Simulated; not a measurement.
# La2V2O8, BLYP: a self-consistent calculation at fixed positions

Program: an electronic-structure code (development build), plane waves with its own PAW datasets. The cell is a known structure type with other elements put in, at an estimated volume. It was generated, and needn't be a real material.

## Input

Lengths are in Å, energies in eV and positions fractional. Keys for the starting density, mixing and convergence are left out.

```yaml
crystal:
  lattice:
    - [0.0, 5.1913, 0.0]
    - [5.1913, 0.0, 0.0]
    - [2.59565, 2.59565, -5.781196]
  atoms:
    - { symbol: La, position: [0.875, 0.625, 0.75] }
    - { symbol: La, position: [0.125, 0.375, 0.25] }
    - { symbol: V, position: [0.375, 0.125, 0.75] }
    - { symbol: V, position: [0.625, 0.875, 0.25] }
    - { symbol: O, position: [0.7104, 0.3514, 0.5892] }
    - { symbol: O, position: [0.8514, 0.7004, 0.0892] }
    - { symbol: O, position: [0.2004, 0.0594, 0.5892] }
    - { symbol: O, position: [0.5594, 0.2104, 0.0892] }
    - { symbol: O, position: [0.2896, 0.6486, 0.4108] }
    - { symbol: O, position: [0.1486, 0.2996, 0.9108] }
    - { symbol: O, position: [0.7996, 0.9406, 0.4108] }
    - { symbol: O, position: [0.4406, 0.7896, 0.9108] }
kpoints:
  mp_grid: { grid: [4, 4, 3], shift: [0.5, 0.5, 0.5] }
magnetization:
  spin_polarized: false
scf:
  occupations: { method: cold, width: 0.0503 }
  lower_state_search: "off"
hamiltonian:
  pseudopotentials: { kind: paw }
  xc: blyp
basis:
  ecutwfc: 420
```

## Result

- Free energy: -22947.7689 eV per cell, -1912.3141 eV per atom (its zero depends on the PAW datasets)
- Energy extrapolated to zero smearing: -22947.7689 eV per cell
- Valence electrons: 96
- k-points at the start of the run: 24
- Spin: not polarised

Electrons near each atom are the smooth valence density's integral over a sphere (radii in Å: La 1.40, V 1.40, O 0.95). The spheres may overlap, only waves up to 11 Å⁻¹ are summed, and the values aren't ionic charges.

| Atom | Electrons |
|---|---|
| La 1 | 8.28 |
| La 2 | 8.28 |
| V 3 | 13.83 |
| V 4 | 13.83 |
| O 5 | 5.72 |
| O 6 | 5.72 |
| O 7 | 5.72 |
| O 8 | 5.72 |
| O 9 | 5.72 |
| O 10 | 5.72 |
| O 11 | 5.72 |
| O 12 | 5.72 |

Long-wave Fourier components of the smooth valence density, as the integral over the cell of the density times exp(-iG·r), in electrons:

| h k l | d, Å | Re | Im |
|---|---|---|---|
| 0 1 0 | 4.736 | 7.81 | 0.00 |
| 0 1 1 | 4.736 | 7.81 | 0.00 |
| 1 0 0 | 4.736 | -7.81 | 0.00 |
| 1 0 1 | 4.736 | 7.81 | 0.00 |
| 1 1 0 | 3.099 | -24.8 | 0.00 |
| 1 1 2 | 3.099 | 24.8 | 0.00 |
| 1 -1 1 | 3.099 | 24.8 | 0.00 |
| 1 -1 -1 | 3.099 | -24.8 | 0.00 |
| 0 1 2 | 3.095 | -14.4 | 0.00 |
| 0 1 -1 | 3.095 | -14.4 | 0.00 |
| 1 0 2 | 3.095 | 14.4 | 0.00 |
| 1 0 -1 | 3.095 | -14.4 | 0.00 |
| 0 0 2 | 2.891 | -8.26 | 0.00 |
| 0 2 1 | 2.596 | 0.39 | 0.00 |

This state isn't known to be the ground state.
